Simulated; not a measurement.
# AlNOBr2, PBE: a self-consistent calculation at fixed positions

Program: an electronic-structure code (development build), plane waves with its own PAW datasets. The system is an isolated atom, molecule or cluster in a periodic box.

## Input

Lengths are in Å, energies in eV and positions fractional. Keys for the starting density, mixing and convergence are left out.

```yaml
crystal:
  lattice:
    - [14.587, 0.0, 0.0]
    - [0.0, 11.805999, 0.0]
    - [0.0, 0.0, 10.48766]
  atoms:
    - { symbol: Al, position: [0.435069138, 0.524128233, 0.537711457] }
    - { symbol: "N", position: [0.515816235, 0.618171946, 0.503751801] }
    - { symbol: O, position: [0.590698053, 0.589035819, 0.429825317] }
    - { symbol: Br, position: [0.309032817, 0.381828054, 0.570174683] }
    - { symbol: Br, position: [0.690967183, 0.615481282, 0.542505841] }
kpoints:
  mp_grid: { grid: [1, 1, 1], shift: [0.0, 0.0, 0.0] }
magnetization:
  spin_polarized: false
scf:
  occupations: { method: fermi_dirac }
  lower_state_search: "off"
hamiltonian:
  pseudopotentials: { kind: paw }
  xc: pbe
basis:
  ecutwfc: 420
```

## Result

- Free energy: -7049.9840 eV per cell, -1409.9968 eV per atom (its zero depends on the PAW datasets)
- Energy extrapolated to zero smearing: -7049.9803 eV per cell
- Valence electrons: 28
- k-points at the start of the run: 1
- Spin: not polarised

Electrons near each atom are the smooth valence density's integral over a sphere (radii in Å: Al 1.40, N 1.02, O 0.95, Br 1.40). The spheres may overlap, only waves up to 11 Å⁻¹ are summed, and the values aren't ionic charges.

| Atom | Electrons |
|---|---|
| Al 1 | 2.53 |
| N 2 | 5.15 |
| O 3 | 5.70 |
| Br 4 | 5.97 |
| Br 5 | 6.10 |

Long-wave Fourier components of the smooth valence density, as its integral over the cell times exp(-iG·r), in electrons:

| h k l | d, Å | Re | Im |
|---|---|---|---|
| 1 0 0 | 14.587 | -17.2 | 2.71 |
| 0 1 0 | 11.806 | -20.9 | 6.71 |
| 0 0 1 | 10.488 | -24.7 | 2.65 |
| 1 1 0 | 9.177 | 3.24 | -8.35 |
| 1 -1 0 | 9.177 | 23.0 | 4.00 |
| 1 0 1 | 8.515 | 17.9 | -2.91 |
| 1 0 -1 | 8.515 | 12.9 | -2.69 |
| 0 1 1 | 7.841 | 20.4 | -8.08 |
| 0 1 -1 | 7.841 | 16.5 | -4.78 |
| 2 0 0 | 7.293 | -0.46 | -4.68 |
| 1 1 1 | 6.906 | -6.27 | 6.01 |
| 1 1 -1 | 6.906 | 0.04 | 9.95 |
| 1 -1 1 | 6.906 | -21.1 | -1.82 |
| 1 -1 -1 | 6.906 | -19.6 | -5.31 |

This state isn't known to be the ground state.
